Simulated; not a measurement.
# OAlF, PBE: a self-consistent calculation at fixed positions

Program: an electronic-structure code (development build), plane waves with its own PAW datasets. The system is an isolated atom, molecule or cluster in a periodic box.

## Input

Lengths are in Å, energies in eV and positions fractional. Keys for the starting density, mixing and convergence are left out.

```yaml
crystal:
  lattice:
    - [9.025959, 0.0, 0.0]
    - [0.0, 11.189412, 0.0]
    - [0.0, 0.0, 10.447581]
  atoms:
    - { symbol: O, position: [0.537391148, 0.626835748, 0.399660798] }
    - { symbol: Al, position: [0.50893582, 0.502041294, 0.496258589] }
    - { symbol: F, position: [0.462608852, 0.373164252, 0.600339202] }
kpoints:
  mp_grid: { grid: [1, 1, 1], shift: [0.0, 0.0, 0.0] }
magnetization:
  spin_polarized: false
scf:
  occupations: { method: fermi_dirac, width: 0.0502 }
  lower_state_search: "off"
hamiltonian:
  pseudopotentials: { kind: paw }
  xc: pbe
basis:
  ecutwfc: 420
```

## Result

- Free energy: -1911.3499 eV per cell, -637.1166 eV per atom (its zero depends on the PAW datasets)
- Energy extrapolated to zero smearing: -1911.3499 eV per cell
- Valence electrons: 16
- k-points at the start of the run: 1
- Spin: not polarised

Electrons near each atom are the smooth valence density's integral over a sphere (radii in Å: O 0.95, Al 1.40, F 0.96). The spheres may overlap, only waves up to 11 Å⁻¹ are summed, and the values aren't ionic charges.

| Atom | Electrons |
|---|---|
| O 1 | 5.46 |
| Al 2 | 2.51 |
| F 3 | 6.63 |

Long-wave Fourier components of the smooth valence density, as its integral over the cell times exp(-iG·r), in electrons:

| h k l | d, Å | Re | Im |
|---|---|---|---|
| 0 1 0 | 11.189 | -11.3 | -0.48 |
| 0 0 1 | 10.448 | -12.7 | 0.39 |
| 1 0 0 | 9.026 | -14.8 | -0.08 |
| 0 1 1 | 7.636 | 14.6 | 0.15 |
| 0 1 -1 | 7.636 | 3.46 | 0.63 |
| 1 1 0 | 7.025 | 8.25 | 0.56 |
| 1 -1 0 | 7.025 | 12.6 | -0.49 |
| 1 0 1 | 6.830 | 13.5 | -0.36 |
| 1 0 -1 | 6.830 | 9.96 | 0.49 |
| 1 1 1 | 5.830 | -13.1 | -0.27 |
| 1 1 -1 | 5.830 | -0.15 | -0.62 |
| 1 -1 1 | 5.830 | -6.08 | 0.76 |
| 1 -1 -1 | 5.830 | -14.0 | 0.03 |
| 0 2 0 | 5.595 | 1.02 | 0.72 |

This state isn't known to be the ground state.
